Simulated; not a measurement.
# La2Fe2O6, PBE: a self-consistent calculation at fixed positions

Program: an electronic-structure code (development build), plane waves with its own PAW datasets. The cell matches entry 1561808 of the Crystallography Open Database, at 1.003 times its volume per atom.

## Input

Lengths are in Å, energies in eV and positions fractional. Keys for the starting density, mixing and convergence are left out.

```yaml
crystal:
  lattice:
    - [2.817121, 1.626464, 4.565415]
    - [-2.817121, 1.626464, 4.565415]
    - [0.0, -3.252928, 4.565415]
  atoms:
    - { symbol: La, position: [0.25, 0.25, 0.25] }
    - { symbol: La, position: [0.75, 0.75, 0.75] }
    - { symbol: Fe, position: [0.0, 0.0, 0.0] }
    - { symbol: Fe, position: [0.5, 0.5, 0.5] }
    - { symbol: O, position: [0.30786, 0.19204, 0.75] }
    - { symbol: O, position: [0.75, 0.30786, 0.19204] }
    - { symbol: O, position: [0.19204, 0.75, 0.30786] }
    - { symbol: O, position: [0.69214, 0.80796, 0.25] }
    - { symbol: O, position: [0.25, 0.69214, 0.80796] }
    - { symbol: O, position: [0.80796, 0.25, 0.69214] }
kpoints:
  mp_grid: { grid: [4, 4, 4], shift: [0.5, 0.5, 0.5] }
magnetization:
  spin_polarized: false
scf:
  occupations: { method: fermi_dirac }
  lower_state_search: "off"
hamiltonian:
  pseudopotentials: { kind: paw }
  xc: pbe
basis:
  ecutwfc: 420
```

## Result

- Free energy: -24873.1624 eV per cell, -2487.3162 eV per atom (its zero depends on the PAW datasets)
- Energy extrapolated to zero smearing: -24872.9690 eV per cell
- Valence electrons: 90
- k-points at the start of the run: 12
- Spin: not polarised

Electrons near each atom are the smooth valence density's integral over a sphere (radii in Å: La 1.40, Fe 1.40, O 0.95). The spheres may overlap, only waves up to 11 Å⁻¹ are summed, and the values aren't ionic charges.

| Atom | Electrons |
|---|---|
| La 1 | 8.11 |
| La 2 | 8.11 |
| Fe 3 | 16.12 |
| Fe 4 | 16.12 |
| O 5 | 5.63 |
| O 6 | 5.63 |
| O 7 | 5.63 |
| O 8 | 5.63 |
| O 9 | 5.63 |
| O 10 | 5.63 |

Long-wave Fourier components of the smooth valence density, as its integral over the cell times exp(-iG·r), in electrons:

| h k l | d, Å | Re | Im |
|---|---|---|---|
| 1 1 1 | 4.565 | 0.02 | 0.00 |
| 1 0 1 | 3.974 | 22.9 | 0.00 |
| 0 1 1 | 3.974 | 22.9 | 0.00 |
| 1 1 0 | 3.974 | 22.9 | 0.00 |
| 0 1 -1 | 2.817 | 19.3 | 0.00 |
| 1 0 -1 | 2.817 | 19.3 | 0.00 |
| 1 -1 0 | 2.817 | 19.3 | 0.00 |
| 1 1 2 | 2.803 | 21.4 | 0.00 |
| 2 1 1 | 2.803 | 21.4 | 0.00 |
| 1 2 1 | 2.803 | 21.4 | 0.00 |
| 0 1 2 | 2.397 | -10.4 | 0.00 |
| 1 0 2 | 2.397 | 10.4 | 0.00 |
| 2 1 0 | 2.397 | 10.4 | 0.00 |
| 0 2 1 | 2.397 | 10.4 | 0.00 |

This state isn't known to be the ground state.
